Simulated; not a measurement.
# Au4Sb8, PBE: a self-consistent calculation at fixed positions

Program: an electronic-structure code (development build), plane waves with its own PAW datasets. The cell is strained, with displaced atoms. It was generated, and needn't be a real material.

## Input

Lengths are in Å, energies in eV and positions fractional. Keys for the starting density, mixing and convergence are left out.

```yaml
crystal:
  lattice:
    - [6.362503, -0.016032, 0.005465]
    - [-0.016032, 6.496687, 0.054713]
    - [0.005465, 0.054713, 6.48863]
  atoms:
    - { symbol: Au, position: [0.967994, 0.036956, 0.980955] }
    - { symbol: Au, position: [0.468052, 0.962683, 0.528329] }
    - { symbol: Au, position: [0.496307, 0.478432, 0.999865] }
    - { symbol: Au, position: [0.992205, 0.520086, 0.500571] }
    - { symbol: Sb, position: [0.38421, 0.348174, 0.387181] }
    - { symbol: Sb, position: [0.133458, 0.608055, 0.884012] }
    - { symbol: Sb, position: [0.892802, 0.114505, 0.648535] }
    - { symbol: Sb, position: [0.649279, 0.855175, 0.126539] }
    - { symbol: Sb, position: [0.620754, 0.653877, 0.613817] }
    - { symbol: Sb, position: [0.852449, 0.390077, 0.125594] }
    - { symbol: Sb, position: [0.142584, 0.876206, 0.397313] }
    - { symbol: Sb, position: [0.349576, 0.1434, 0.839504] }
kpoints:
  mp_grid: { grid: [3, 3, 3], shift: [0.0, 0.5, 0.0] }
magnetization:
  spin_polarized: false
scf:
  occupations: { method: fermi_dirac }
  lower_state_search: "off"
hamiltonian:
  pseudopotentials: { kind: paw }
  xc: pbe
basis:
  ecutwfc: 420
```

## Result

- Free energy: -104467.3376 eV per cell, -8705.6115 eV per atom (its zero depends on the PAW datasets)
- Energy extrapolated to zero smearing: -104467.2615 eV per cell
- Valence electrons: 196
- k-points at the start of the run: 14
- Spin: not polarised

Electrons near each atom are the smooth valence density's integral over a sphere (radii in Å: Au 1.40, Sb 1.40). The spheres may overlap, only waves up to 11 Å⁻¹ are summed, and the values aren't ionic charges.

| Atom | Electrons |
|---|---|
| Au 1 | 18.36 |
| Au 2 | 18.55 |
| Au 3 | 18.23 |
| Au 4 | 18.08 |
| Sb 5 | 13.15 |
| Sb 6 | 13.20 |
| Sb 7 | 13.44 |
| Sb 8 | 13.15 |
| Sb 9 | 13.41 |
| Sb 10 | 13.34 |
| Sb 11 | 13.43 |
| Sb 12 | 13.30 |

Long-wave Fourier components of the smooth valence density, as its integral over the cell times exp(-iG·r), in electrons:

| h k l | d, Å | Re | Im |
|---|---|---|---|
| 0 1 0 | 6.496 | -0.60 | 0.49 |
| 0 0 1 | 6.488 | -2.76 | 8.94 |
| 1 0 0 | 6.362 | 0.35 | -0.62 |
| 0 1 1 | 4.630 | -3.19 | -3.38 |
| 1 -1 0 | 4.557 | 5.78 | 1.31 |
| 0 1 -1 | 4.552 | -8.20 | -18.8 |
| 1 0 1 | 4.547 | 8.54 | 10.8 |
| 1 0 -1 | 4.539 | -2.56 | 7.66 |
| 1 1 0 | 4.534 | -1.91 | -5.31 |
| 1 -1 -1 | 3.748 | 31.5 | 7.73 |
| 1 1 1 | 3.739 | 28.4 | 7.12 |
| 1 -1 1 | 3.711 | 20.7 | 11.5 |
| 1 1 -1 | 3.694 | 27.2 | 8.68 |
| 0 2 0 | 3.248 | 40.6 | 0.49 |

This state isn't known to be the ground state.
